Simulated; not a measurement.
# S8Hg2Ge2Ag4, RPBE: a self-consistent calculation at fixed positions

Program: an electronic-structure code (development build), plane waves with its own PAW datasets. The cell is a known structure type with other elements put in, at an estimated volume. It was generated, and needn't be a real material.

## Input

Lengths are in Å, energies in eV and positions fractional. Keys for the starting density, mixing and convergence are left out.

```yaml
crystal:
  lattice:
    - [8.111937, 0.0, 0.0]
    - [0.0, 7.037184, 0.0]
    - [0.0, 0.0, 6.701719]
  atoms:
    - { symbol: S, position: [0.0, 0.637, 0.148] }
    - { symbol: S, position: [0.5, 0.363, 0.648] }
    - { symbol: Hg, position: [0.0, 0.6398, 0.53] }
    - { symbol: Hg, position: [0.5, 0.3602, 0.03] }
    - { symbol: S, position: [0.256, 0.178, 0.13] }
    - { symbol: S, position: [0.244, 0.822, 0.63] }
    - { symbol: S, position: [0.744, 0.178, 0.13] }
    - { symbol: S, position: [0.756, 0.822, 0.63] }
    - { symbol: Ge, position: [0.0, 0.339, 0.03] }
    - { symbol: Ge, position: [0.5, 0.661, 0.53] }
    - { symbol: Ag, position: [0.2505, 0.1579, 0.502] }
    - { symbol: Ag, position: [0.2495, 0.8421, 0.002] }
    - { symbol: Ag, position: [0.7495, 0.1579, 0.502] }
    - { symbol: Ag, position: [0.7505, 0.8421, 0.002] }
    - { symbol: S, position: [0.0, 0.32, 0.663] }
    - { symbol: S, position: [0.5, 0.68, 0.163] }
kpoints:
  mp_grid: { grid: [3, 3, 3], shift: [0.5, 0.5, 0.5] }
magnetization:
  spin_polarized: false
scf:
  occupations: { method: fermi_dirac }
  lower_state_search: "off"
hamiltonian:
  pseudopotentials: { kind: paw }
  xc: rpbe
basis:
  ecutwfc: 420
```

## Result

- Free energy: -73898.3105 eV per cell, -4618.6444 eV per atom (its zero depends on the PAW datasets)
- Energy extrapolated to zero smearing: -73898.3036 eV per cell
- Valence electrons: 192
- k-points at the start of the run: 8
- Spin: not polarised

Electrons near each atom are the smooth valence density's integral over a sphere (radii in Å: S 1.32, Hg 1.40, Ge 1.40, Ag 1.40). The spheres may overlap, only waves up to 11 Å⁻¹ are summed, and the values aren't ionic charges.

| Atom | Electrons |
|---|---|
| S 1 | 5.36 |
| S 2 | 5.36 |
| Hg 3 | 18.71 |
| Hg 4 | 18.71 |
| S 5 | 5.36 |
| S 6 | 5.36 |
| S 7 | 5.36 |
| S 8 | 5.36 |
| Ge 9 | 12.83 |
| Ge 10 | 12.83 |
| Ag 11 | 18.04 |
| Ag 12 | 18.04 |
| Ag 13 | 18.04 |
| Ag 14 | 18.04 |
| S 15 | 5.36 |
| S 16 | 5.36 |

Long-wave Fourier components of the smooth valence density, as its integral over the cell times exp(-iG·r), in electrons:

| h k l | d, Å | Re | Im |
|---|---|---|---|
| 0 1 0 | 7.037 | -0.60 | 0.00 |
| 1 1 0 | 5.316 | 0.00 | 5.10 |
| 1 -1 0 | 5.316 | 0.00 | -5.10 |
| 1 0 1 | 5.167 | -9.04 | 2.82 |
| 1 0 -1 | 5.167 | -9.04 | -2.82 |
| 0 1 1 | 4.853 | -7.04 | 6.80 |
| 0 1 -1 | 4.853 | 7.04 | 6.80 |
| 1 1 1 | 4.165 | 6.28 | -0.05 |
| 1 1 -1 | 4.165 | 6.28 | 0.05 |
| 1 -1 1 | 4.165 | 6.28 | -0.05 |
| 1 -1 -1 | 4.165 | 6.28 | 0.05 |
| 2 0 0 | 4.056 | -8.00 | 0.00 |
| 0 2 0 | 3.519 | -50.0 | 0.00 |
| 2 1 0 | 3.514 | -72.3 | 0.00 |

This state isn't known to be the ground state.
